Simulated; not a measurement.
# Tm4Cl4Ir4, r2SCAN: a self-consistent calculation at fixed positions

Program: an electronic-structure code (development build), plane waves with its own PAW datasets. The cell is a known structure type with other elements put in, at an estimated volume. It was generated, and needn't be a real material.

## Input

Lengths are in Å, energies in eV and positions fractional. Keys for the starting density, mixing and convergence are left out.

```yaml
crystal:
  lattice:
    - [7.069935, 0.0, 0.0]
    - [0.0, 4.441031, 0.0]
    - [0.0, 0.0, 7.976683]
  atoms:
    - { symbol: Tm, position: [0.99007, 0.25, 0.68997] }
    - { symbol: Tm, position: [0.50993, 0.75, 0.18997] }
    - { symbol: Tm, position: [0.49007, 0.25, 0.81003] }
    - { symbol: Tm, position: [0.00993, 0.75, 0.31003] }
    - { symbol: Cl, position: [0.2106, 0.25, 0.1148] }
    - { symbol: Cl, position: [0.2894, 0.75, 0.6148] }
    - { symbol: Cl, position: [0.7106, 0.25, 0.3852] }
    - { symbol: Cl, position: [0.7894, 0.75, 0.8852] }
    - { symbol: Ir, position: [0.33885, 0.25, 0.43805] }
    - { symbol: Ir, position: [0.16115, 0.75, 0.93805] }
    - { symbol: Ir, position: [0.83885, 0.25, 0.06195] }
    - { symbol: Ir, position: [0.66115, 0.75, 0.56195] }
kpoints:
  mp_grid: { grid: [3, 4, 3], shift: [0.5, 0.0, 0.0] }
magnetization:
  spin_polarized: false
scf:
  occupations: { method: cold, width: 0.0104 }
  lower_state_search: standard
hamiltonian:
  pseudopotentials: { kind: paw }
  xc: r2scan
basis:
  ecutwfc: 500
```

## Result

- Free energy: -103818.1006 eV per cell, -8651.5084 eV per atom (its zero depends on the PAW datasets)
- Energy extrapolated to zero smearing: -103818.1006 eV per cell
- Valence electrons: 188
- k-points at the start of the run: 12
- Spin: not polarised

Electrons near each atom are the smooth valence density's integral over a sphere (radii in Å: Tm 1.40, Cl 1.28, Ir 1.40). The spheres may overlap, only waves up to 11 Å⁻¹ are summed, and the values aren't ionic charges.

| Atom | Electrons |
|---|---|
| Tm 1 | 20.79 |
| Tm 2 | 20.79 |
| Tm 3 | 20.79 |
| Tm 4 | 20.79 |
| Cl 5 | 6.27 |
| Cl 6 | 6.27 |
| Cl 7 | 6.27 |
| Cl 8 | 6.27 |
| Ir 9 | 15.83 |
| Ir 10 | 15.83 |
| Ir 11 | 15.83 |
| Ir 12 | 15.83 |

Long-wave Fourier components of the smooth valence density, as its integral over the cell times exp(-iG·r), in electrons:

| h k l | d, Å | Re | Im |
|---|---|---|---|
| 1 0 1 | 5.291 | 2.82 | 0.00 |
| 1 0 -1 | 5.291 | 2.82 | 0.00 |
| 0 0 2 | 3.988 | -14.6 | 0.00 |
| 0 1 1 | 3.880 | 35.8 | 0.00 |
| 0 1 -1 | 3.880 | -35.8 | 0.00 |
| 2 0 0 | 3.535 | 32.9 | 0.00 |
| 1 0 2 | 3.474 | 14.5 | 0.00 |
| 1 0 -2 | 3.474 | -14.5 | 0.00 |
| 1 1 1 | 3.402 | 22.2 | 0.00 |
| 1 1 -1 | 3.402 | 22.2 | 0.00 |
| 1 -1 1 | 3.402 | -22.2 | 0.00 |
| 1 -1 -1 | 3.402 | -22.2 | 0.00 |
| 2 0 1 | 3.232 | 2.33 | 0.00 |
| 2 0 -1 | 3.232 | -2.33 | 0.00 |

This state isn't known to be the ground state.
